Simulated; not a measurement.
# NaWO3, PBE with spin-orbit coupling: a self-consistent calculation at fixed positions

Program: an electronic-structure code (development build), plane waves with its own PAW datasets. The cell is strained, with displaced atoms. It was generated, and needn't be a real material.

## Input

Lengths are in Å, energies in eV and positions fractional. Keys for the starting density, mixing and convergence are left out.

```yaml
crystal:
  lattice:
    - [3.844655, 0.042786, 0.03789]
    - [0.042786, 3.869625, -0.041337]
    - [0.03789, -0.041337, 3.837981]
  atoms:
    - { symbol: Na, position: [0.989696, 0.000119, 0.040867] }
    - { symbol: W, position: [0.469495, 0.516969, 0.47419] }
    - { symbol: O, position: [0.542587, 0.508195, 0.008877] }
    - { symbol: O, position: [0.983751, 0.546112, 0.52744] }
    - { symbol: O, position: [0.502461, 0.031008, 0.490854] }
kpoints:
  mp_grid: { grid: [5, 5, 5], shift: [0.5, 0.5, 0.0] }
magnetization:
  noncollinear: true
  spin_orbit: true
scf:
  occupations: { method: gaussian, width: 0.1348 }
hamiltonian:
  pseudopotentials: { kind: paw_fr }
  xc: pbe
basis:
  ecutwfc: 420
```

## Result

- Free energy: -13600.6435 eV per cell, -2720.1287 eV per atom (its zero depends on the PAW datasets)
- Energy extrapolated to zero smearing: -13600.6378 eV per cell
- Valence electrons: 41
- k-points at the start of the run: 63
- Spin: spinor wavefunctions, with every site's spin moment under 0.01 μB

Electrons near each atom are the smooth valence density's integral over a sphere (radii in Å: Na 1.40, W 1.40, O 0.95). The spheres may overlap, only waves up to 11 Å⁻¹ are summed, and the values aren't ionic charges.

| Atom | Electrons |
|---|---|
| Na 1 | 8.28 |
| W 2 | 13.61 |
| O 3 | 5.85 |
| O 4 | 5.82 |
| O 5 | 5.82 |

Long-wave Fourier components of the smooth valence density, as the integral over the cell of the density times exp(-iG·r), in electrons:

| h k l | d, Å | Re | Im |
|---|---|---|---|
| 0 1 0 | 3.868 | -6.66 | 1.69 |
| 1 0 0 | 3.843 | -6.54 | 0.69 |
| 0 0 1 | 3.837 | -6.87 | -3.03 |
| 1 1 0 | 2.758 | 8.58 | 1.35 |
| 0 1 -1 | 2.754 | 8.30 | 0.44 |
| 1 0 1 | 2.743 | 8.33 | 2.90 |
| 1 -1 0 | 2.696 | 8.49 | -0.95 |
| 0 1 1 | 2.695 | 7.91 | -2.07 |
| 1 0 -1 | 2.688 | 8.38 | 1.64 |
| 1 1 -1 | 2.240 | 10.9 | 0.31 |
| 1 1 1 | 2.238 | 10.9 | -5.36 |
| 1 -1 1 | 2.237 | 11.5 | -2.62 |
| 1 -1 -1 | 2.176 | 10.3 | 2.86 |
| 0 2 0 | 1.934 | 16.7 | -3.77 |

This state isn't known to be the ground state.
